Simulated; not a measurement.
# SnMnNi2, a composed functional: a self-consistent calculation at fixed positions

Program: an electronic-structure code (development build), plane waves with its own PAW datasets. The cell is strained, with displaced atoms. It was generated, and needn't be a real material.

## Input

Lengths are in Å, energies in eV and positions fractional. Keys for the starting density, mixing and convergence are left out.

```yaml
crystal:
  lattice:
    - [0.00957, 2.955928, 3.018396]
    - [2.945523, -0.014476, 3.042442]
    - [2.994902, 3.029353, -0.063855]
  atoms:
    - { symbol: Sn, position: [0.453764, 0.487515, 0.564624], spin: 0.0 }
    - { symbol: Mn, position: [0.019515, 0.980886, 0.994499], spin: 4.5 }
    - { symbol: Ni, position: [0.231761, 0.281188, 0.218613], spin: 2.0 }
    - { symbol: Ni, position: [0.799774, 0.759495, 0.720387], spin: 2.0 }
kpoints:
  mp_grid: { grid: [3, 3, 3], shift: [0, 0, 0] }
magnetization:
  spin_polarized: true
scf:
  occupations: { method: fermi_dirac }
  lower_state_search: full
hamiltonian:
  pseudopotentials: { kind: paw }
  xc:
    exchange: pbe
    correlation: pbe
    exx: [{ coeff: 0.279, omega: 0.924 }, { coeff: 0.134 }]
basis:
  ecutwfc: 420
```

## Result

The hybrid ran on the mesh above. Its free energy and density were then corrected to a 5×5×5 mesh, by adding the change that a PBE run showed between the two meshes.

- Free energy: -21602.2765 eV per cell, -5400.5691 eV per atom (its zero depends on the PAW datasets)
- Valence electrons: 65
- Spin: collinear
- Total spin moment of the cell: about 5.7 μB

Electrons near each atom are the smooth valence density's integral over a sphere (radii in Å: Sn 1.40, Mn 1.40, Ni 1.38). The spheres may overlap, only waves up to 11 Å⁻¹ are summed, and the values aren't ionic charges. The spin moments are the program's own, from other spheres that don't overlap.

| Atom | Electrons | Spin moment, μB |
|---|---|---|
| Sn 1 | 12.72 | 0.00 |
| Mn 2 | 14.41 | 4.02 |
| Ni 3 | 17.95 | 0.72 |
| Ni 4 | 18.02 | 0.68 |

Long-wave Fourier components of the smooth valence density, as its integral over the cell times exp(-iG·r), in electrons:

| h k l | d, Å | Re | Im |
|---|---|---|---|
| 0 0 1 | 3.545 | 2.96 | 4.09 |
| 0 1 0 | 3.468 | 0.02 | 0.91 |
| 1 1 1 | 3.448 | -2.34 | 0.85 |
| 1 0 0 | 3.432 | 8.52 | -4.57 |
| 1 1 0 | 3.061 | -8.39 | 9.18 |
| 1 0 1 | 2.998 | -8.17 | -4.34 |
| 0 1 1 | 2.965 | -9.30 | -2.77 |
| 0 1 -1 | 2.174 | 34.4 | -3.66 |
| 1 0 -1 | 2.143 | 33.1 | -3.88 |
| 1 1 2 | 2.129 | 34.6 | 1.52 |
| 1 2 1 | 2.116 | 35.0 | -2.13 |
| 2 1 1 | 2.112 | 33.6 | -2.08 |
| 1 -1 0 | 2.088 | 33.9 | -0.14 |
| 1 1 -1 | 1.862 | 6.16 | -4.71 |

This state isn't known to be the ground state.
